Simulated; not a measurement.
# Bi2IO3Lu, r2SCAN: a self-consistent calculation at fixed positions

Program: an electronic-structure code (development build), plane waves with its own PAW datasets. The cell is a crystal's, with a point defect. It was generated, and needn't be a real material.

## Input

Lengths are in Å, energies in eV and positions fractional. Keys for the starting density, mixing and convergence are left out.

```yaml
crystal:
  lattice:
    - [3.814585, -0.029831, -0.075597]
    - [-0.029831, 3.799535, -0.032161]
    - [-0.186371, -0.079286, 9.517371]
  atoms:
    - { symbol: Bi, position: [0.495425, 0.496781, 0.730813] }
    - { symbol: Bi, position: [0.511627, 0.490682, 0.247002] }
    - { symbol: I, position: [0.994076, 0.990128, 0.502986] }
    - { symbol: O, position: [0.525863, 0.997255, 0.856122] }
    - { symbol: O, position: [0.49668, 0.995565, 0.144546] }
    - { symbol: O, position: [0.991194, 0.526596, 0.147851] }
    - { symbol: Lu, position: [0.997874, 0.979401, 0.000977] }
kpoints:
  mp_grid: { grid: [5, 5, 2], shift: [0.5, 0.5, 0.5] }
magnetization:
  spin_polarized: false
scf:
  occupations: { method: fermi_dirac }
  lower_state_search: "off"
hamiltonian:
  pseudopotentials: { kind: paw }
  xc: r2scan
total_charge: -1
basis:
  ecutwfc: 500
```

## Result

- Free energy: -48790.0077 eV per cell, -6970.0011 eV per atom (its zero depends on the PAW datasets)
- Energy extrapolated to zero smearing: -48789.9763 eV per cell
- Valence electrons: 91
- k-points at the start of the run: 25
- Spin: not polarised

Electrons near each atom are the smooth valence density's integral over a sphere (radii in Å: Bi 1.40, I 1.40, O 0.95, Lu 1.40). The spheres may overlap, only waves up to 11 Å⁻¹ are summed, and the values aren't ionic charges.

| Atom | Electrons |
|---|---|
| Bi 1 | 12.89 |
| Bi 2 | 13.07 |
| I 3 | 15.24 |
| O 4 | 5.74 |
| O 5 | 5.83 |
| O 6 | 5.83 |
| Lu 7 | 22.93 |

Long-wave Fourier components of the smooth valence density, as its integral over the cell times exp(-iG·r), in electrons:

| h k l | d, Å | Re | Im |
|---|---|---|---|
| 0 0 1 | 9.511 | 17.1 | -4.53 |
| 0 0 2 | 4.755 | 8.36 | -8.91 |
| 1 0 0 | 3.812 | 7.03 | 2.13 |
| 0 1 0 | 3.799 | 16.7 | 3.56 |
| 1 0 -1 | 3.588 | 4.61 | 4.14 |
| 0 1 -1 | 3.549 | 10.8 | -1.43 |
| 0 1 1 | 3.507 | 11.5 | 6.10 |
| 1 0 1 | 3.491 | 5.46 | -3.20 |
| 0 0 3 | 3.170 | -3.29 | -0.85 |
| 1 0 -2 | 3.034 | 44.5 | 2.80 |
| 0 1 -2 | 2.993 | 41.0 | -2.56 |
| 0 1 2 | 2.943 | 42.0 | 8.81 |
| 1 0 2 | 2.918 | 42.0 | -2.68 |
| 1 -1 0 | 2.713 | 26.7 | -3.11 |

This state isn't known to be the ground state.
